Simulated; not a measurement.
# F6CrNi, r2SCAN +U: a self-consistent calculation at fixed positions

Program: an electronic-structure code (development build), plane waves with its own PAW datasets. The cell is a known structure type with other elements put in, at an estimated volume. It was generated, and needn't be a real material. It carries a charge of -1 e.

## Input

Lengths are in Å, energies in eV and positions fractional. Keys for the starting density, mixing and convergence are left out.

```yaml
crystal:
  lattice:
    - [0.0, 3.95116215, 3.95116215]
    - [3.95116215, 0.0, 3.95116215]
    - [3.95116215, 3.95116215, 0.0]
  atoms:
    - { symbol: F, position: [0.24575, 0.75425, 0.24575] }
    - { symbol: F, position: [0.24575, 0.75425, 0.75425] }
    - { symbol: F, position: [0.75425, 0.24575, 0.75425] }
    - { symbol: F, position: [0.75425, 0.24575, 0.24575] }
    - { symbol: F, position: [0.24575, 0.24575, 0.75425] }
    - { symbol: F, position: [0.75425, 0.75425, 0.24575] }
    - { symbol: Cr, position: [0.0, 0.0, 0.0] }
    - { symbol: Ni, position: [0.5, 0.5, 0.5] }
kpoints:
  mp_grid: { grid: [4, 4, 4], shift: [0.0, 0.0, 0.0] }
magnetization:
  spin_polarized: true
scf:
  occupations: { method: fermi_dirac }
hamiltonian:
  pseudopotentials: { kind: paw }
  xc: r2scan
  hubbard:
    projectors: all-electron-ortho-atomic
    sites:
      - { species: Cr, l: d, u_eff: 4.46 }
      - { species: Ni, l: d, u_eff: 6.96 }
total_charge: -1
basis:
  ecutwfc: 500
```

## Result

- Free energy: -14084.9135 eV per cell, -1760.6142 eV per atom (its zero depends on the PAW datasets)
- Energy extrapolated to zero smearing: -14084.9135 eV per cell
- Valence electrons: 75
- k-points at the start of the run: 8
- Spin: collinear
- Total spin moment of the cell: about 5.0 μB

Electrons near each atom are the smooth valence density's integral over a sphere (radii in Å: F 0.96, Cr 1.40, Ni 1.38). The spheres may overlap, only waves up to 11 Å⁻¹ are summed, and the values aren't ionic charges. The spin moments are the program's own, from other spheres that don't overlap.

| Atom | Electrons | Spin moment, μB |
|---|---|---|
| F 1 | 6.79 | 0.02 |
| F 2 | 6.79 | 0.02 |
| F 3 | 6.79 | 0.02 |
| F 4 | 6.79 | 0.02 |
| F 5 | 6.79 | 0.02 |
| F 6 | 6.79 | 0.02 |
| Cr 7 | 13.86 | 2.50 |
| Ni 8 | 17.44 | 1.80 |

Long-wave Fourier components of the smooth valence density, as the integral over the cell of the density times exp(-iG·r), in electrons:

| h k l | d, Å | Re | Im |
|---|---|---|---|
| 0 0 1 | 4.562 | -3.23 | 0.00 |
| 0 1 0 | 4.562 | -3.23 | 0.00 |
| 1 0 0 | 4.562 | -3.23 | 0.00 |
| 1 1 1 | 4.562 | -3.23 | 0.00 |
| 0 1 1 | 3.951 | 37.6 | 0.00 |
| 1 0 1 | 3.951 | 37.6 | 0.00 |
| 1 1 0 | 3.951 | 37.6 | 0.00 |
| 0 1 -1 | 2.794 | 11.0 | 0.00 |
| 1 0 -1 | 2.794 | 11.0 | 0.00 |
| 1 1 2 | 2.794 | 11.0 | 0.00 |
| 1 2 1 | 2.794 | 11.0 | 0.00 |
| 1 -1 0 | 2.794 | 11.0 | 0.00 |
| 2 1 1 | 2.794 | 11.0 | 0.00 |
| 0 1 2 | 2.383 | -4.34 | 0.00 |

This state isn't known to be the ground state.
